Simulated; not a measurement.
# Ir3Zr3Ge3, a composed functional: a self-consistent calculation at fixed positions

Program: an electronic-structure code (development build), plane waves with its own PAW datasets. The cell is disordered. It was generated, and needn't be a real material.

## Input

Lengths are in Å, energies in eV and positions fractional. Keys for the starting density, mixing and convergence are left out.

```yaml
crystal:
  lattice:
    - [6.479266, -0.490532, 0.513008]
    - [0.61673, 4.085923, -1.699898]
    - [0.655757, 0.836377, 5.389047]
  atoms:
    - { symbol: Ir, position: [0.855922, 0.209995, 0.279616] }
    - { symbol: Zr, position: [0.356132, 0.341913, 0.805302] }
    - { symbol: Zr, position: [0.928866, 0.054182, 0.761164] }
    - { symbol: Zr, position: [0.614716, 0.803713, 0.477073] }
    - { symbol: Ge, position: [0.199259, 0.792438, 0.291525] }
    - { symbol: Ge, position: [0.074746, 0.490323, 0.560588] }
    - { symbol: Ge, position: [0.401109, 0.350334, 0.322252] }
    - { symbol: Ir, position: [0.503684, 0.884927, 0.003156] }
    - { symbol: Ir, position: [0.936719, 0.631753, 0.046392] }
kpoints:
  mp_grid: { grid: [3, 4, 4], shift: [0.5, 0.5, 0.0] }
magnetization:
  spin_polarized: false
scf:
  occupations: { method: fermi_dirac }
  lower_state_search: "off"
hamiltonian:
  pseudopotentials: { kind: paw }
  xc:
    exchange: { pbe: { weight: 1.0, kappa: 1.021, mu: 0.2727 } }
    correlation: pbesol
basis:
  ecutwfc: 420
```

## Result

- Free energy: -61787.0853 eV per cell, -6865.2317 eV per atom (its zero depends on the PAW datasets)
- Energy extrapolated to zero smearing: -61786.9850 eV per cell
- Valence electrons: 129
- k-points at the start of the run: 24
- Spin: not polarised

Electrons near each atom are the smooth valence density's integral over a sphere (radii in Å: Ir 1.40, Zr 1.40, Ge 1.40). The spheres may overlap, only waves up to 11 Å⁻¹ are summed, and the values aren't ionic charges.

| Atom | Electrons |
|---|---|
| Ir 1 | 16.22 |
| Zr 2 | 10.29 |
| Zr 3 | 10.40 |
| Zr 4 | 10.35 |
| Ge 5 | 13.61 |
| Ge 6 | 13.82 |
| Ge 7 | 13.65 |
| Ir 8 | 16.21 |
| Ir 9 | 16.33 |

Long-wave Fourier components of the smooth valence density, as its integral over the cell times exp(-iG·r), in electrons:

| h k l | d, Å | Re | Im |
|---|---|---|---|
| 1 0 0 | 6.385 | 8.38 | -4.11 |
| 0 0 1 | 5.255 | 0.01 | -19.7 |
| 1 0 1 | 4.520 | -3.99 | 7.52 |
| 0 1 0 | 4.346 | -4.98 | 4.79 |
| 0 1 -1 | 3.804 | 6.43 | 10.2 |
| 1 1 0 | 3.738 | -9.55 | 12.4 |
| 1 0 -1 | 3.713 | -4.12 | 5.08 |
| 1 -1 0 | 3.463 | -12.5 | 13.0 |
| 1 -1 1 | 3.376 | -12.2 | 2.56 |
| 2 0 0 | 3.192 | 20.0 | 17.6 |
| 1 1 -1 | 3.170 | -6.19 | 9.67 |
| 0 1 1 | 3.027 | 11.2 | 10.5 |
| 2 0 1 | 3.005 | 17.8 | 26.8 |
| 1 1 1 | 2.936 | -8.59 | -18.9 |

This state isn't known to be the ground state.
